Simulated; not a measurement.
# W2As4, r2SCAN with spin-orbit coupling: a self-consistent calculation at fixed positions

Program: an electronic-structure code (development build), plane waves with its own PAW datasets. The cell is a known structure type with other elements put in, at an estimated volume. It was generated, and needn't be a real material.

## Input

Lengths are in Å, energies in eV and positions fractional. Keys for the starting density, mixing and convergence are left out.

```yaml
crystal:
  lattice:
    - [0.0, 3.306284, 0.0]
    - [4.542133, -1.653142, 0.0]
    - [-0.751999, 1.653142, -6.74014]
  atoms:
    - { symbol: W, position: [0.8452, 0.3922, 0.7018] }
    - { symbol: W, position: [0.1548, 0.6078, 0.2982] }
    - { symbol: As, position: [0.1665, 0.2568, 0.9688] }
    - { symbol: As, position: [0.8785, 0.7432, 0.0312] }
    - { symbol: As, position: [0.5933, 0.8021, 0.6067] }
    - { symbol: As, position: [0.3979, 0.1979, 0.3933] }
kpoints:
  mp_grid: { grid: [6, 4, 3], shift: [0.0, 0.5, 0.5] }
magnetization:
  noncollinear: true
  spin_orbit: true
scf:
  occupations: { method: methfessel_paxton, width: 0.0336 }
hamiltonian:
  pseudopotentials: { kind: paw_fr }
  xc: r2scan
basis:
  ecutwfc: 500
```

## Result

- Free energy: -40192.7634 eV per cell, -6698.7939 eV per atom (its zero depends on the PAW datasets)
- Energy extrapolated to zero smearing: -40192.7634 eV per cell
- Valence electrons: 88
- k-points at the start of the run: 36
- Spin: spinor wavefunctions, with every site's spin moment under 0.01 μB

Electrons near each atom are the smooth valence density's integral over a sphere (radii in Å: W 1.40, As 1.40). The spheres may overlap, only waves up to 11 Å⁻¹ are summed, and the values aren't ionic charges.

| Atom | Electrons |
|---|---|
| W 1 | 12.59 |
| W 2 | 12.59 |
| As 3 | 14.40 |
| As 4 | 14.40 |
| As 5 | 14.32 |
| As 6 | 14.32 |

Long-wave Fourier components of the smooth valence density, as the integral over the cell of the density times exp(-iG·r), in electrons:

| h k l | d, Å | Re | Im |
|---|---|---|---|
| 0 0 1 | 6.740 | -1.87 | 0.00 |
| 0 1 0 | 4.514 | -9.25 | 0.00 |
| 0 1 -1 | 3.959 | -4.61 | 0.00 |
| 0 1 1 | 3.572 | -0.81 | 0.00 |
| 0 0 2 | 3.370 | 11.1 | 0.00 |
| 1 0 0 | 3.051 | 4.30 | -2.22 |
| 1 -1 1 | 3.051 | 4.30 | -2.22 |
| 1 0 1 | 3.001 | 6.67 | -1.99 |
| 1 -1 0 | 3.001 | 6.67 | -1.99 |
| 0 1 -2 | 2.857 | -10.9 | 0.00 |
| 1 0 -1 | 2.601 | 33.9 | -0.64 |
| 1 -1 2 | 2.601 | 33.9 | -0.64 |
| 0 1 2 | 2.567 | 27.5 | 0.00 |
| 1 0 2 | 2.510 | 21.8 | -1.99 |

This state isn't known to be the ground state.
